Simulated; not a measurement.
# Ni3Se2Pb2, r2SCAN with spin-orbit coupling: a self-consistent calculation at fixed positions

Program: an electronic-structure code (development build), plane waves with its own PAW datasets. The cell is strained, with displaced atoms. It was generated, and needn't be a real material.

## Input

Lengths are in Å, energies in eV and positions fractional. Keys for the starting density, mixing and convergence are left out.

```yaml
crystal:
  lattice:
    - [2.755229, 4.880931, 0.037159]
    - [-2.866071, 4.944925, 0.078627]
    - [0.001789, -3.218609, 4.874445]
  atoms:
    - { symbol: Ni, position: [0.962063, 0.058734, 0.504368] }
    - { symbol: Ni, position: [0.492341, 0.958172, 0.491455] }
    - { symbol: Ni, position: [0.969811, 0.526762, 0.510705] }
    - { symbol: Se, position: [0.296311, 0.27948, 0.847478] }
    - { symbol: Se, position: [0.731847, 0.710009, 0.172636] }
    - { symbol: Pb, position: [0.487944, 0.501343, 0.494978] }
    - { symbol: Pb, position: [0.01359, 0.999751, 0.996336] }
kpoints:
  mp_grid: { grid: [4, 4, 4], shift: [0.0, 0.0, 0.5] }
magnetization:
  noncollinear: true
  spin_orbit: true
scf:
  occupations: { method: fermi_dirac }
hamiltonian:
  pseudopotentials: { kind: paw_fr }
  xc: r2scan
basis:
  ecutwfc: 500
```

## Result

- Free energy: -52257.2805 eV per cell, -7465.3258 eV per atom (its zero depends on the PAW datasets)
- Energy extrapolated to zero smearing: -52257.2227 eV per cell
- Valence electrons: 114
- k-points at the start of the run: 32
- Spin: spinor wavefunctions, with every site's spin moment under 0.01 μB

Electrons near each atom are the smooth valence density's integral over a sphere (radii in Å: Ni 1.38, Se 1.40, Pb 1.40). The spheres may overlap, only waves up to 11 Å⁻¹ are summed, and the values aren't ionic charges.

| Atom | Electrons |
|---|---|
| Ni 1 | 17.65 |
| Ni 2 | 17.76 |
| Ni 3 | 17.86 |
| Se 4 | 15.16 |
| Se 5 | 15.27 |
| Pb 6 | 12.10 |
| Pb 7 | 11.95 |

Long-wave Fourier components of the smooth valence density, as its integral over the cell times exp(-iG·r), in electrons:

| h k l | d, Å | Re | Im |
|---|---|---|---|
| 0 0 1 | 4.912 | -34.0 | -0.33 |
| 0 1 0 | 4.706 | 8.70 | 0.98 |
| 1 1 -1 | 4.627 | 11.9 | 5.59 |
| 1 0 0 | 4.590 | 9.76 | 4.79 |
| 1 1 0 | 4.131 | -18.8 | -5.93 |
| 0 1 -1 | 4.050 | -18.9 | -2.50 |
| 1 0 -1 | 4.042 | -19.1 | -8.02 |
| 0 1 1 | 2.985 | 18.2 | -2.29 |
| 1 0 1 | 2.928 | 16.8 | -5.18 |
| 1 1 -2 | 2.915 | 18.0 | -5.57 |
| 1 2 -1 | 2.857 | 21.4 | 14.1 |
| 1 -1 0 | 2.810 | 20.0 | 3.21 |
| 2 1 -1 | 2.802 | 21.3 | -4.36 |
| 1 1 1 | 2.553 | -4.24 | 6.79 |

This state isn't known to be the ground state.
